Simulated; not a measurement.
# Ba2Fe2Br6, r2SCAN: a self-consistent calculation at fixed positions

Program: an electronic-structure code (development build), plane waves with its own PAW datasets. The cell is a known structure type with other elements put in, at an estimated volume. It was generated, and needn't be a real material.

## Input

Lengths are in Å, energies in eV and positions fractional. Keys for the starting density, mixing and convergence are left out.

```yaml
crystal:
  lattice:
    - [7.069661, 0.0, 0.0]
    - [-3.534831, 6.122511, 0.0]
    - [0.0, 0.0, 5.565575]
  atoms:
    - { symbol: Ba, position: [0.33333, 0.66667, 0.24064] }
    - { symbol: Ba, position: [0.66667, 0.33333, 0.74064] }
    - { symbol: Fe, position: [0.0, 0.0, 0.99046] }
    - { symbol: Fe, position: [0.0, 0.0, 0.49046] }
    - { symbol: Br, position: [0.16846, 0.33692, 0.73768] }
    - { symbol: Br, position: [0.66308, 0.83154, 0.74047] }
    - { symbol: Br, position: [0.16846, 0.83154, 0.74047] }
    - { symbol: Br, position: [0.83154, 0.66308, 0.24047] }
    - { symbol: Br, position: [0.33692, 0.16846, 0.24047] }
    - { symbol: Br, position: [0.83154, 0.16846, 0.24047] }
kpoints:
  mp_grid: { grid: [3, 3, 3], shift: [0.0, 0.0, 0.0] }
magnetization:
  spin_polarized: false
scf:
  occupations: { method: fermi_dirac }
  lower_state_search: "off"
hamiltonian:
  pseudopotentials: { kind: paw }
  xc: r2scan
basis:
  ecutwfc: 500
```

## Result

- Free energy: -37668.1644 eV per cell, -3766.8164 eV per atom (its zero depends on the PAW datasets)
- Energy extrapolated to zero smearing: -37668.0427 eV per cell
- Valence electrons: 94
- k-points at the start of the run: 10
- Spin: not polarised

Electrons near each atom are the smooth valence density's integral over a sphere (radii in Å: Ba 1.40, Fe 1.40, Br 1.40). The spheres may overlap, only waves up to 11 Å⁻¹ are summed, and the values aren't ionic charges.

| Atom | Electrons |
|---|---|
| Ba 1 | 7.31 |
| Ba 2 | 7.31 |
| Fe 3 | 15.78 |
| Fe 4 | 15.79 |
| Br 5 | 6.25 |
| Br 6 | 6.25 |
| Br 7 | 6.25 |
| Br 8 | 6.25 |
| Br 9 | 6.25 |
| Br 10 | 6.25 |

Long-wave Fourier components of the smooth valence density, as its integral over the cell times exp(-iG·r), in electrons:

| h k l | d, Å | Re | Im |
|---|---|---|---|
| 0 1 0 | 6.122 | 27.2 | 0.00 |
| 1 0 0 | 6.122 | 27.2 | 0.00 |
| 1 -1 0 | 6.122 | 27.2 | 0.00 |
| 0 0 1 | 5.566 | -0.10 | -0.01 |
| 0 1 1 | 4.118 | 1.29 | 0.13 |
| 0 1 -1 | 4.118 | -1.20 | 0.13 |
| 1 0 1 | 4.118 | -1.29 | 0.00 |
| 1 0 -1 | 4.118 | 1.21 | 0.01 |
| 1 -1 1 | 4.118 | 1.21 | -0.01 |
| 1 -1 -1 | 4.118 | -1.29 | 0.00 |
| 1 1 0 | 3.535 | 26.2 | 0.00 |
| 1 -2 0 | 3.535 | 26.2 | 0.00 |
| 2 -1 0 | 3.535 | 26.2 | 0.00 |
| 0 2 0 | 3.061 | 10.8 | 0.00 |

This state isn't known to be the ground state.
